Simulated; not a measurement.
# Y2Pt4, HSE06: a self-consistent calculation at fixed positions

Program: an electronic-structure code (development build), plane waves with its own PAW datasets. The cell matches entry 2310882 of the Crystallography Open Database, at 0.998 times its volume per atom.

## Input

Lengths are in Å, energies in eV and positions fractional. Keys for the starting density, mixing and convergence are left out.

```yaml
crystal:
  lattice:
    - [0.0, 3.7922, 3.7922]
    - [3.7922, 0.0, 3.7922]
    - [3.7922, 3.7922, 0.0]
  atoms:
    - { symbol: "Y", position: [0.0, 0.0, 0.0] }
    - { symbol: "Y", position: [0.25, 0.25, 0.25] }
    - { symbol: Pt, position: [0.625, 0.625, 0.625] }
    - { symbol: Pt, position: [0.125, 0.625, 0.625] }
    - { symbol: Pt, position: [0.625, 0.625, 0.125] }
    - { symbol: Pt, position: [0.625, 0.125, 0.625] }
kpoints:
  mp_grid: { grid: [3, 3, 3], shift: [0, 0, 0] }
magnetization:
  spin_polarized: false
scf:
  occupations: { method: fermi_dirac }
hamiltonian:
  pseudopotentials: { kind: paw }
  xc: hse06
basis:
  ecutwfc: 420
```

## Result

The hybrid ran on the mesh above. Its free energy and density were then corrected to a 4×4×4 mesh, by adding the change that a PBE run showed between the two meshes.

- Free energy: -57810.1618 eV per cell, -9635.0270 eV per atom (its zero depends on the PAW datasets)
- Valence electrons: 94
- k-points at the start of the run: 4
- Spin: not polarised

Electrons near each atom are the smooth valence density's integral over a sphere (radii in Å: Y 1.40, Pt 1.40). The spheres may overlap, only waves up to 11 Å⁻¹ are summed, and the values aren't ionic charges.

| Atom | Electrons |
|---|---|
| Y 1 | 8.86 |
| Y 2 | 8.86 |
| Pt 3 | 17.22 |
| Pt 4 | 17.22 |
| Pt 5 | 17.22 |
| Pt 6 | 17.22 |

Long-wave Fourier components of the smooth valence density, as its integral over the cell times exp(-iG·r), in electrons:

| h k l | d, Å | Re | Im |
|---|---|---|---|
| 0 1 0 | 4.379 | -12.6 | 12.6 |
| 1 0 0 | 4.379 | -12.6 | 12.6 |
| 0 0 1 | 4.379 | -12.6 | 12.6 |
| 1 1 1 | 4.379 | -12.6 | -12.6 |
| 1 -1 0 | 2.682 | 8.92 | 0.00 |
| 0 1 -1 | 2.682 | 8.92 | 0.00 |
| 1 0 -1 | 2.682 | 8.92 | 0.00 |
| 1 2 1 | 2.682 | 8.92 | 0.00 |
| 2 1 1 | 2.682 | 8.92 | 0.00 |
| 1 1 2 | 2.682 | 8.92 | 0.00 |
| 1 -1 1 | 2.287 | 14.8 | -14.8 |
| 1 -1 -1 | 2.287 | 14.8 | 14.8 |
| 1 2 0 | 2.287 | 14.8 | 14.8 |
| 2 1 0 | 2.287 | 14.8 | 14.8 |

This state isn't known to be the ground state.
